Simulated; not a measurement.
# Ca4O6Cu2, r2SCAN: a self-consistent calculation at fixed positions

Program: an electronic-structure code (development build), plane waves with its own PAW datasets. The cell matches entry 1525978 of the Crystallography Open Database, at 0.999 times its volume per atom.

## Input

Lengths are in Å, energies in eV and positions fractional. Keys for the starting density, mixing and convergence are left out.

```yaml
crystal:
  lattice:
    - [0.0, 0.0, 3.25052933]
    - [12.22446917, 0.0, 0.0]
    - [0.0, 3.76129824, 0.0]
  atoms:
    - { symbol: Ca, position: [0.0, 0.161, 0.5] }
    - { symbol: Ca, position: [0.5, 0.661, 0.0] }
    - { symbol: Ca, position: [0.0, 0.839, 0.5] }
    - { symbol: Ca, position: [0.5, 0.339, 0.0] }
    - { symbol: O, position: [0.0, 0.0, 0.0] }
    - { symbol: O, position: [0.5, 0.5, 0.5] }
    - { symbol: Cu, position: [0.0, 0.0, 0.5] }
    - { symbol: Cu, position: [0.5, 0.5, 0.0] }
    - { symbol: O, position: [0.0, 0.339, 0.5] }
    - { symbol: O, position: [0.5, 0.839, 0.0] }
    - { symbol: O, position: [0.0, 0.661, 0.5] }
    - { symbol: O, position: [0.5, 0.161, 0.0] }
kpoints:
  mp_grid: { grid: [6, 2, 5], shift: [0.0, 0.0, 0.0] }
magnetization:
  spin_polarized: true
scf:
  occupations: { method: fermi_dirac }
hamiltonian:
  pseudopotentials: { kind: paw }
  xc: r2scan
basis:
  ecutwfc: 500
```

## Result

- Free energy: -23955.7943 eV per cell, -1996.3162 eV per atom (its zero depends on the PAW datasets)
- Energy extrapolated to zero smearing: -23955.7195 eV per cell
- Valence electrons: 114
- k-points at the start of the run: 24
- Spin: collinear
- Total spin moment of the cell: about 2.0 μB

Electrons near each atom are the smooth valence density's integral over a sphere (radii in Å: Ca 1.40, O 0.95, Cu 1.40). The spheres may overlap, only waves up to 11 Å⁻¹ are summed, and the values aren't ionic charges. The spin moments are the program's own, from other spheres that don't overlap.

| Atom | Electrons | Spin moment, μB |
|---|---|---|
| Ca 1 | 9.17 | 0.00 |
| Ca 2 | 9.17 | 0.00 |
| Ca 3 | 9.17 | 0.00 |
| Ca 4 | 9.17 | 0.00 |
| O 5 | 5.57 | 0.51 |
| O 6 | 5.57 | 0.51 |
| Cu 7 | 19.80 | 0.07 |
| Cu 8 | 19.80 | 0.07 |
| O 9 | 5.62 | 0.22 |
| O 10 | 5.62 | 0.22 |
| O 11 | 5.62 | 0.22 |
| O 12 | 5.62 | 0.22 |

Long-wave Fourier components of the smooth valence density, as its integral over the cell times exp(-iG·r), in electrons:

| h k l | d, Å | Re | Im |
|---|---|---|---|
| 0 2 0 | 6.112 | 21.8 | 0.00 |
| 0 1 1 | 3.595 | -24.1 | 0.00 |
| 0 1 -1 | 3.595 | -24.1 | 0.00 |
| 1 1 0 | 3.141 | 41.4 | 0.00 |
| 1 -1 0 | 3.141 | 41.4 | 0.00 |
| 0 4 0 | 3.056 | 12.7 | 0.00 |
| 0 3 1 | 2.764 | -15.9 | 0.00 |
| 0 3 -1 | 2.764 | -15.9 | 0.00 |
| 1 3 0 | 2.541 | 31.2 | 0.00 |
| 1 -3 0 | 2.541 | 31.2 | 0.00 |
| 1 0 1 | 2.459 | -53.3 | 0.00 |
| 1 0 -1 | 2.459 | -53.3 | 0.00 |
| 1 2 1 | 2.282 | -4.45 | 0.00 |
| 1 2 -1 | 2.282 | -4.45 | 0.00 |

This state isn't known to be the ground state.
